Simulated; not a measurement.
# PSn, PBEsol: a self-consistent calculation at fixed positions

Program: an electronic-structure code (development build), plane waves with its own PAW datasets. The cell is a known structure type with other elements put in, then strained and with its atoms displaced. It was generated, and needn't be a real material.

## Input

Lengths are in Å, energies in eV and positions fractional. Keys for the starting density, mixing and convergence are left out.

```yaml
crystal:
  lattice:
    - [-0.027291, 3.712081, -0.045427]
    - [3.68851, -0.027291, -0.034147]
    - [1.857496, 1.878164, -3.055596]
  atoms:
    - { symbol: P, position: [0.391542, 0.44183, 0.164565] }
    - { symbol: Sn, position: [0.959365, 0.012808, 0.004532] }
kpoints:
  mp_grid: { grid: [6, 6, 6], shift: [0.5, 0.5, 0.0] }
magnetization:
  spin_polarized: false
scf:
  occupations: { method: fermi_dirac }
  lower_state_search: "off"
hamiltonian:
  pseudopotentials: { kind: paw }
  xc: pbesol
basis:
  ecutwfc: 420
```

## Result

- Free energy: -6689.8523 eV per cell, -3344.9262 eV per atom (its zero depends on the PAW datasets)
- Energy extrapolated to zero smearing: -6689.8406 eV per cell
- Valence electrons: 19
- k-points at the start of the run: 108
- Spin: not polarised

Electrons near each atom are the smooth valence density's integral over a sphere (radii in Å: P 1.39, Sn 1.40). The spheres may overlap, only waves up to 11 Å⁻¹ are summed, and the values aren't ionic charges.

| Atom | Electrons |
|---|---|
| P 1 | 4.60 |
| Sn 2 | 12.36 |

Long-wave Fourier components of the smooth valence density, as its integral over the cell times exp(-iG·r), in electrons:

| h k l | d, Å | Re | Im |
|---|---|---|---|
| 1 0 1 | 3.195 | 6.44 | 2.62 |
| 0 1 1 | 3.172 | 6.90 | 0.31 |
| 1 0 0 | 3.127 | 6.63 | 0.91 |
| 0 1 0 | 3.120 | 6.57 | -1.36 |
| 0 0 1 | 3.015 | 9.09 | -1.83 |
| 1 -1 0 | 2.636 | 8.02 | 2.77 |
| 1 1 1 | 2.596 | 8.24 | 1.04 |
| 1 1 2 | 1.997 | 5.31 | 0.37 |
| 1 -1 1 | 1.988 | 5.14 | 1.39 |
| 1 -1 -1 | 1.980 | 4.87 | 2.09 |
| 1 1 0 | 1.939 | 5.01 | 1.04 |
| 2 0 1 | 1.855 | 4.23 | 2.20 |
| 0 2 1 | 1.844 | 4.62 | -0.90 |
| 1 0 2 | 1.786 | 4.32 | 0.87 |

This state isn't known to be the ground state.
